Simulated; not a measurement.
# Na2PdCl4, r2SCAN with spin-orbit coupling: a self-consistent calculation at fixed positions

Program: an electronic-structure code (development build), plane waves with its own PAW datasets. The cell is a known structure type with other elements put in, at an estimated volume. It was generated, and needn't be a real material.

## Input

Lengths are in Å, energies in eV and positions fractional. Keys for the starting density, mixing and convergence are left out.

```yaml
crystal:
  lattice:
    - [6.656067, 0.0, 0.0]
    - [0.0, 6.656067, 0.0]
    - [0.0, 0.0, 3.876403]
  atoms:
    - { symbol: Na, position: [0.0, 0.5, 0.5] }
    - { symbol: Na, position: [0.5, 0.0, 0.5] }
    - { symbol: Pd, position: [0.0, 0.0, 0.0], spin: 1, spin_axis: [0.0, 0.0, 1.0] }
    - { symbol: Cl, position: [0.23, 0.23, 0.0] }
    - { symbol: Cl, position: [0.77, 0.23, 0.0] }
    - { symbol: Cl, position: [0.77, 0.77, 0.0] }
    - { symbol: Cl, position: [0.23, 0.77, 0.0] }
kpoints:
  mp_grid: { grid: [3, 3, 5], shift: [0.0, 0.0, 0.5] }
magnetization:
  noncollinear: true
  spin_orbit: true
scf:
  occupations: { method: gaussian, width: 0.051 }
hamiltonian:
  pseudopotentials: { kind: paw_fr }
  xc: r2scan
basis:
  ecutwfc: 500
```

## Result

- Free energy: -14297.7661 eV per cell, -2042.5380 eV per atom (its zero depends on the PAW datasets)
- Energy extrapolated to zero smearing: -14297.7661 eV per cell
- Valence electrons: 64
- k-points at the start of the run: 9
- Spin: spinor wavefunctions, with every site's spin moment under 0.01 μB

Electrons near each atom are the smooth valence density's integral over a sphere (radii in Å: Na 1.40, Pd 1.40, Cl 1.28). The spheres may overlap, only waves up to 11 Å⁻¹ are summed, and the values aren't ionic charges.

| Atom | Electrons |
|---|---|
| Na 1 | 8.13 |
| Na 2 | 8.13 |
| Pd 3 | 17.96 |
| Cl 4 | 6.37 |
| Cl 5 | 6.37 |
| Cl 6 | 6.37 |
| Cl 7 | 6.37 |

Long-wave Fourier components of the smooth valence density, as the integral over the cell of the density times exp(-iG·r), in electrons:

| h k l | d, Å | Re | Im |
|---|---|---|---|
| 0 1 0 | 6.656 | 19.3 | 0.00 |
| 1 0 0 | 6.656 | 19.3 | 0.00 |
| 1 1 0 | 4.707 | -0.12 | 0.00 |
| 1 -1 0 | 4.707 | -0.12 | 0.00 |
| 0 0 1 | 3.876 | 17.8 | 0.00 |
| 0 1 1 | 3.350 | 14.5 | 0.00 |
| 0 1 -1 | 3.350 | 14.5 | 0.00 |
| 1 0 1 | 3.350 | 14.5 | 0.00 |
| 1 0 -1 | 3.350 | 14.5 | 0.00 |
| 0 2 0 | 3.328 | 10.7 | 0.00 |
| 2 0 0 | 3.328 | 10.7 | 0.00 |
| 1 1 1 | 2.992 | 24.9 | 0.00 |
| 1 1 -1 | 2.992 | 24.9 | 0.00 |
| 1 -1 1 | 2.992 | 24.9 | 0.00 |

This state isn't known to be the ground state.
